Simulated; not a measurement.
# Ga4Cl8H4, a composed functional: a self-consistent calculation at fixed positions

Program: an electronic-structure code (development build), plane waves with its own PAW datasets. The cell is strained, with displaced atoms. It was generated, and needn't be a real material.

## Input

Lengths are in Å, energies in eV and positions fractional. Keys for the starting density, mixing and convergence are left out.

```yaml
crystal:
  lattice:
    - [6.349308, 0.121641, 0.048848]
    - [3.057651, -6.237243, -0.003059]
    - [0.543947, -0.0336, -9.826104]
  atoms:
    - { symbol: Ga, position: [0.355819, 0.712176, 0.447923] }
    - { symbol: Ga, position: [0.921243, 0.735361, 0.063695] }
    - { symbol: Ga, position: [0.682522, 0.235906, 0.596476] }
    - { symbol: Ga, position: [0.086398, 0.252334, 0.926358] }
    - { symbol: Cl, position: [0.969196, 0.790468, 0.410055] }
    - { symbol: Cl, position: [0.239114, 0.780364, 0.081895] }
    - { symbol: Cl, position: [0.034266, 0.211984, 0.567493] }
    - { symbol: Cl, position: [0.763384, 0.222951, 0.910719] }
    - { symbol: Cl, position: [0.437965, 0.629746, 0.642615] }
    - { symbol: Cl, position: [0.911784, 0.633544, 0.854085] }
    - { symbol: Cl, position: [0.581807, 0.351849, 0.37118] }
    - { symbol: Cl, position: [0.051359, 0.359767, 0.152715] }
    - { symbol: H, position: [0.404578, 0.896161, 0.371805] }
    - { symbol: H, position: [0.695999, 0.894687, 0.114551] }
    - { symbol: H, position: [0.605521, 0.111116, 0.626016] }
    - { symbol: H, position: [0.286806, 0.113812, 0.861941] }
kpoints:
  mp_grid: { grid: [3, 3, 2], shift: [0.0, 0.0, 0.5] }
magnetization:
  spin_polarized: false
scf:
  occupations: { method: fermi_dirac, width: 0.0126 }
  lower_state_search: "off"
hamiltonian:
  pseudopotentials: { kind: paw }
  xc:
    exchange: { pbe: { weight: 1.0, kappa: 1.169, mu: 0.2084 } }
    correlation: lyp
basis:
  ecutwfc: 420
```

## Result

- Free energy: -23842.4833 eV per cell, -1490.1552 eV per atom (its zero depends on the PAW datasets)
- Energy extrapolated to zero smearing: -23842.4833 eV per cell
- Valence electrons: 112
- k-points at the start of the run: 9
- Spin: not polarised

Electrons near each atom are the smooth valence density's integral over a sphere (radii in Å: Ga 1.40, Cl 1.28, H 0.66). The spheres may overlap, only waves up to 11 Å⁻¹ are summed, and the values aren't ionic charges.

| Atom | Electrons |
|---|---|
| Ga 1 | 12.43 |
| Ga 2 | 12.35 |
| Ga 3 | 12.50 |
| Ga 4 | 12.37 |
| Cl 5 | 6.20 |
| Cl 6 | 6.23 |
| Cl 7 | 6.24 |
| Cl 8 | 6.26 |
| Cl 9 | 6.37 |
| Cl 10 | 6.26 |
| Cl 11 | 6.23 |
| Cl 12 | 6.19 |
| H 13 | 0.65 |
| H 14 | 0.71 |
| H 15 | 0.95 |
| H 16 | 0.78 |

Long-wave Fourier components of the smooth valence density, as its integral over the cell times exp(-iG·r), in electrons:

| h k l | d, Å | Re | Im |
|---|---|---|---|
| 0 0 1 | 9.830 | -0.60 | 3.35 |
| 0 1 0 | 6.295 | -10.4 | -0.95 |
| 1 0 0 | 5.750 | 18.5 | 2.69 |
| 1 1 0 | 5.577 | 18.0 | -1.01 |
| 0 1 1 | 5.322 | 18.5 | 1.17 |
| 0 1 -1 | 5.280 | -17.9 | -0.63 |
| 1 0 1 | 5.051 | 23.3 | -1.57 |
| 1 1 1 | 4.949 | -24.9 | 1.26 |
| 0 0 2 | 4.915 | 33.0 | -1.24 |
| 1 0 -1 | 4.880 | 39.2 | 1.46 |
| 1 1 -1 | 4.758 | -38.5 | -2.62 |
| 0 1 2 | 3.890 | 2.90 | 3.02 |
| 0 1 -2 | 3.858 | 1.41 | 5.89 |
| 1 0 2 | 3.811 | 15.1 | -1.75 |

This state isn't known to be the ground state.
